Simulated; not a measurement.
# Al10W2, PBE with spin-orbit coupling: a self-consistent calculation at fixed positions

Program: an electronic-structure code (development build), plane waves with its own PAW datasets. The cell is a known structure type with other elements put in, at an estimated volume. It was generated, and needn't be a real material.

## Input

Lengths are in Å, energies in eV and positions fractional. Keys for the starting density, mixing and convergence are left out.

```yaml
crystal:
  lattice:
    - [4.8816, 0.0, 0.0]
    - [-2.4408, 4.227593, 0.0]
    - [0.0, 0.0, 8.805166]
  atoms:
    - { symbol: Al, position: [0.333, 0.333, 0.25] }
    - { symbol: Al, position: [0.0, 0.333, 0.75] }
    - { symbol: Al, position: [0.667, 0.0, 0.25] }
    - { symbol: Al, position: [0.667, 0.667, 0.75] }
    - { symbol: Al, position: [0.0, 0.667, 0.25] }
    - { symbol: Al, position: [0.333, 0.0, 0.75] }
    - { symbol: Al, position: [0.0, 0.0, 0.0] }
    - { symbol: Al, position: [0.0, 0.0, 0.5] }
    - { symbol: W, position: [0.3333, 0.6667, 0.5] }
    - { symbol: W, position: [0.6666, 0.3333, 0.0] }
    - { symbol: Al, position: [0.3333, 0.6667, 0.0] }
    - { symbol: Al, position: [0.6666, 0.3333, 0.5] }
kpoints:
  mp_grid: { grid: [4, 4, 2], shift: [0.0, 0.0, 0.5] }
magnetization:
  noncollinear: true
  spin_orbit: true
scf:
  occupations: { method: cold, width: 0.0778 }
hamiltonian:
  pseudopotentials: { kind: paw_fr }
  xc: pbe
basis:
  ecutwfc: 420
```

## Result

- Free energy: -26195.7316 eV per cell, -2182.9776 eV per atom (its zero depends on the PAW datasets)
- Energy extrapolated to zero smearing: -26195.7286 eV per cell
- Valence electrons: 58
- k-points at the start of the run: 10
- Spin: spinor wavefunctions, with every site's spin moment under 0.01 μB

Electrons near each atom are the smooth valence density's integral over a sphere (radii in Å: Al 1.40, W 1.40). The spheres may overlap, only waves up to 11 Å⁻¹ are summed, and the values aren't ionic charges.

| Atom | Electrons |
|---|---|
| Al 1 | 2.37 |
| Al 2 | 2.37 |
| Al 3 | 2.37 |
| Al 4 | 2.37 |
| Al 5 | 2.37 |
| Al 6 | 2.37 |
| Al 7 | 2.34 |
| Al 8 | 2.34 |
| W 9 | 12.51 |
| W 10 | 12.51 |
| Al 11 | 2.38 |
| Al 12 | 2.38 |

Long-wave Fourier components of the smooth valence density, as its integral over the cell times exp(-iG·r), in electrons:

| h k l | d, Å | Re | Im |
|---|---|---|---|
| 0 0 2 | 4.403 | 17.7 | 0.00 |
| 0 1 0 | 4.228 | -8.65 | 0.00 |
| 1 0 0 | 4.228 | -8.66 | 0.00 |
| 1 -1 0 | 4.228 | -8.66 | 0.00 |
| 0 1 1 | 3.811 | 0.00 | -14.2 |
| 0 1 -1 | 3.811 | 0.00 | -14.2 |
| 1 0 1 | 3.811 | 0.00 | 14.2 |
| 1 0 -1 | 3.811 | 0.00 | 14.2 |
| 1 -1 1 | 3.811 | 0.00 | -14.2 |
| 1 -1 -1 | 3.811 | 0.00 | -14.2 |
| 0 1 2 | 3.049 | -6.98 | 0.00 |
| 0 1 -2 | 3.049 | -6.98 | 0.00 |
| 1 0 2 | 3.049 | -6.98 | 0.00 |
| 1 0 -2 | 3.049 | -6.98 | 0.00 |

This state isn't known to be the ground state.
